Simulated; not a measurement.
# SbSn3, LDA: a self-consistent calculation at fixed positions

Program: an electronic-structure code (development build), plane waves with its own PAW datasets. The cell is a known structure type with other elements put in, at an estimated volume, with no exact symmetry. It was generated, and needn't be a real material.

## Input

Lengths are in Å, energies in eV and positions fractional. Keys for the starting density, mixing and convergence are left out.

```yaml
crystal:
  lattice:
    - [4.58844495, -0.01609808, 0.03043539]
    - [-0.01609808, 4.59433927, -0.21813807]
    - [0.03043539, -0.21813807, 4.50257582]
  atoms:
    - { symbol: Sb, position: [0.068494, 0.033483, 0.007013] }
    - { symbol: Sn, position: [0.010105, 0.429263, 0.435051] }
    - { symbol: Sn, position: [0.590049, 0.000534, 0.487306] }
    - { symbol: Sn, position: [0.479221, 0.541212, 0.104137] }
kpoints:
  mp_grid: { grid: [4, 4, 4], shift: [0.5, 0.5, 0.5] }
magnetization:
  spin_polarized: false
scf:
  occupations: { method: fermi_dirac, width: 0.0721 }
  lower_state_search: "off"
hamiltonian:
  pseudopotentials: { kind: paw }
  xc: lda
basis:
  ecutwfc: 420
```

## Result

- Free energy: -23972.3127 eV per cell, -5993.0782 eV per atom (its zero depends on the PAW datasets)
- Energy extrapolated to zero smearing: -23972.2979 eV per cell
- Valence electrons: 57
- k-points at the start of the run: 32
- Spin: not polarised

Electrons near each atom are the smooth valence density's integral over a sphere (radii in Å: Sb 1.40, Sn 1.40). The spheres may overlap, only waves up to 11 Å⁻¹ are summed, and the values aren't ionic charges.

| Atom | Electrons |
|---|---|
| Sb 1 | 13.26 |
| Sn 2 | 12.54 |
| Sn 3 | 12.36 |
| Sn 4 | 12.44 |

Long-wave Fourier components of the smooth valence density, as its integral over the cell times exp(-iG·r), in electrons:

| h k l | d, Å | Re | Im |
|---|---|---|---|
| 1 0 0 | 4.588 | 1.56 | -1.17 |
| 0 1 0 | 4.578 | 1.97 | -4.34 |
| 0 0 1 | 4.487 | -0.45 | -12.0 |
| 0 1 -1 | 3.370 | 1.37 | -3.97 |
| 1 -1 0 | 3.251 | 2.32 | 10.1 |
| 1 1 0 | 3.231 | 0.82 | -5.30 |
| 1 0 1 | 3.229 | 0.34 | -6.92 |
| 1 0 -1 | 3.187 | 1.78 | -10.8 |
| 0 1 1 | 3.062 | 0.88 | 9.90 |
| 1 -1 1 | 2.734 | 29.2 | -8.31 |
| 1 1 -1 | 2.698 | 26.3 | -5.49 |
| 1 1 1 | 2.552 | 21.9 | -8.09 |
| 1 -1 -1 | 2.541 | 20.7 | -5.01 |
| 2 0 0 | 2.294 | 19.2 | -9.98 |

This state isn't known to be the ground state.
